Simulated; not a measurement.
# O4AgBi2Se, PBE: a self-consistent calculation at fixed positions

Program: an electronic-structure code (development build), plane waves with its own PAW datasets. The cell is a known structure type with other elements put in, at an estimated volume. It was generated, and needn't be a real material.

## Input

Lengths are in Å, energies in eV and positions fractional. Keys for the starting density, mixing and convergence are left out.

```yaml
crystal:
  lattice:
    - [3.717453, 0.0, 0.0]
    - [0.0, 3.717453, 0.0]
    - [0.0, 0.0, 9.093673]
  atoms:
    - { symbol: O, position: [0.5, 0.0, 0.855] }
    - { symbol: O, position: [0.0, 0.5, 0.855] }
    - { symbol: O, position: [0.5, 0.0, 0.145] }
    - { symbol: O, position: [0.0, 0.5, 0.145] }
    - { symbol: Ag, position: [0.0, 0.0, 0.0] }
    - { symbol: Bi, position: [0.5, 0.5, 0.7403] }
    - { symbol: Bi, position: [0.5, 0.5, 0.2597] }
    - { symbol: Se, position: [0.0, 0.0, 0.5] }
kpoints:
  mp_grid: { grid: [5, 5, 2], shift: [0.0, 0.0, 0.0] }
magnetization:
  spin_polarized: false
scf:
  occupations: { method: fermi_dirac, width: 0.0194 }
  lower_state_search: "off"
hamiltonian:
  pseudopotentials: { kind: paw }
  xc: pbe
basis:
  ecutwfc: 420
```

## Result

- Free energy: -40115.2648 eV per cell, -5014.4081 eV per atom (its zero depends on the PAW datasets)
- Energy extrapolated to zero smearing: -40115.2565 eV per cell
- Valence electrons: 89
- k-points at the start of the run: 12
- Spin: not polarised

Electrons near each atom are the smooth valence density's integral over a sphere (radii in Å: O 0.95, Ag 1.40, Bi 1.40, Se 1.40). The spheres may overlap, only waves up to 11 Å⁻¹ are summed, and the values aren't ionic charges.

| Atom | Electrons |
|---|---|
| O 1 | 5.68 |
| O 2 | 5.68 |
| O 3 | 5.68 |
| O 4 | 5.68 |
| Ag 5 | 18.06 |
| Bi 6 | 12.95 |
| Bi 7 | 12.95 |
| Se 8 | 14.76 |

Long-wave Fourier components of the smooth valence density, as its integral over the cell times exp(-iG·r), in electrons:

| h k l | d, Å | Re | Im |
|---|---|---|---|
| 0 0 1 | 9.094 | 15.4 | 0.00 |
| 0 0 2 | 4.547 | 2.08 | 0.00 |
| 0 1 0 | 3.717 | 7.62 | 0.00 |
| 1 0 0 | 3.717 | 7.62 | 0.00 |
| 0 1 1 | 3.441 | 3.13 | 0.00 |
| 0 1 -1 | 3.441 | 3.13 | 0.00 |
| 1 0 1 | 3.441 | 3.13 | 0.00 |
| 1 0 -1 | 3.441 | 3.13 | 0.00 |
| 0 0 3 | 3.031 | -11.6 | 0.00 |
| 0 1 2 | 2.878 | 37.6 | 0.00 |
| 0 1 -2 | 2.878 | 37.6 | 0.00 |
| 1 0 2 | 2.878 | 37.6 | 0.00 |
| 1 0 -2 | 2.878 | 37.6 | 0.00 |
| 1 1 0 | 2.629 | 18.4 | 0.00 |

This state isn't known to be the ground state.
